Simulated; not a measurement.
# Li4Mn2Ge2O8, a composed functional: a self-consistent calculation at fixed positions

Program: an electronic-structure code (development build), plane waves with its own PAW datasets. The cell is a known structure type with other elements put in, then strained and with its atoms displaced. It was generated, and needn't be a real material.

## Input

Lengths are in Å, energies in eV and positions fractional. Keys for the starting density, mixing and convergence are left out.

```yaml
crystal:
  lattice:
    - [6.29095, 0.03479, -0.027599]
    - [0.029579, 5.384222, 0.000656]
    - [-0.02172, 0.000607, 5.017253]
  atoms:
    - { symbol: Li, position: [0.747333, 0.821702, 0.98338] }
    - { symbol: Li, position: [0.750236, 0.170179, 0.494953] }
    - { symbol: Li, position: [0.245382, 0.841644, 0.991718] }
    - { symbol: Li, position: [0.246104, 0.170394, 0.48838] }
    - { symbol: Mn, position: [0.510542, 0.332646, 0.997239] }
    - { symbol: Mn, position: [0.010815, 0.664782, 0.500906] }
    - { symbol: Ge, position: [0.002032, 0.315365, 0.987643] }
    - { symbol: Ge, position: [0.509822, 0.683356, 0.491387] }
    - { symbol: O, position: [0.493684, 0.681466, 0.1627] }
    - { symbol: O, position: [0.00587, 0.310083, 0.663261] }
    - { symbol: O, position: [0.499258, 0.391617, 0.579952] }
    - { symbol: O, position: [0.006322, 0.614633, 0.094218] }
    - { symbol: O, position: [0.791446, 0.18413, 0.108275] }
    - { symbol: O, position: [0.717785, 0.827045, 0.588036] }
    - { symbol: O, position: [0.213373, 0.181583, 0.107832] }
    - { symbol: O, position: [0.288643, 0.823362, 0.606127] }
kpoints:
  mp_grid: { grid: [3, 4, 4], shift: [0.0, 0.5, 0.5] }
magnetization:
  spin_polarized: false
scf:
  occupations: { method: fermi_dirac }
  lower_state_search: "off"
hamiltonian:
  pseudopotentials: { kind: paw }
  xc: { exchange: { pbe: 0.16, rpbe: 0.84 }, correlation: pbe }
basis:
  ecutwfc: 420
```

## Result

- Free energy: -21777.2415 eV per cell, -1361.0776 eV per atom (its zero depends on the PAW datasets)
- Energy extrapolated to zero smearing: -21776.9829 eV per cell
- Valence electrons: 118
- k-points at the start of the run: 24
- Spin: not polarised

Electrons near each atom are the smooth valence density's integral over a sphere (radii in Å: Li 1.40, Mn 1.40, Ge 1.40, O 0.95). The spheres may overlap, only waves up to 11 Å⁻¹ are summed, and the values aren't ionic charges.

| Atom | Electrons |
|---|---|
| Li 1 | 3.42 |
| Li 2 | 3.70 |
| Li 3 | 3.68 |
| Li 4 | 3.75 |
| Mn 5 | 14.47 |
| Mn 6 | 14.51 |
| Ge 7 | 16.72 |
| Ge 8 | 16.74 |
| O 9 | 5.87 |
| O 10 | 5.90 |
| O 11 | 5.87 |
| O 12 | 5.82 |
| O 13 | 5.90 |
| O 14 | 5.93 |
| O 15 | 5.92 |
| O 16 | 5.86 |

Long-wave Fourier components of the smooth valence density, as its integral over the cell times exp(-iG·r), in electrons:

| h k l | d, Å | Re | Im |
|---|---|---|---|
| 1 0 0 | 6.290 | 0.36 | -0.14 |
| 0 1 0 | 5.384 | -21.4 | -0.38 |
| 0 0 1 | 5.017 | -0.70 | -0.36 |
| 1 1 0 | 4.113 | 0.99 | -6.76 |
| 1 -1 0 | 4.068 | -0.30 | 6.57 |
| 1 0 -1 | 3.939 | 4.98 | -1.65 |
| 1 0 1 | 3.906 | 5.25 | 2.03 |
| 0 1 1 | 3.671 | 1.20 | -35.5 |
| 0 1 -1 | 3.670 | -1.44 | -36.1 |
| 1 1 -1 | 3.189 | 0.81 | 0.09 |
| 1 1 1 | 3.172 | 1.28 | -1.79 |
| 1 -1 -1 | 3.169 | -0.61 | 0.14 |
| 1 -1 1 | 3.151 | -0.71 | -1.89 |
| 2 0 0 | 3.145 | 34.6 | -4.28 |

This state isn't known to be the ground state.
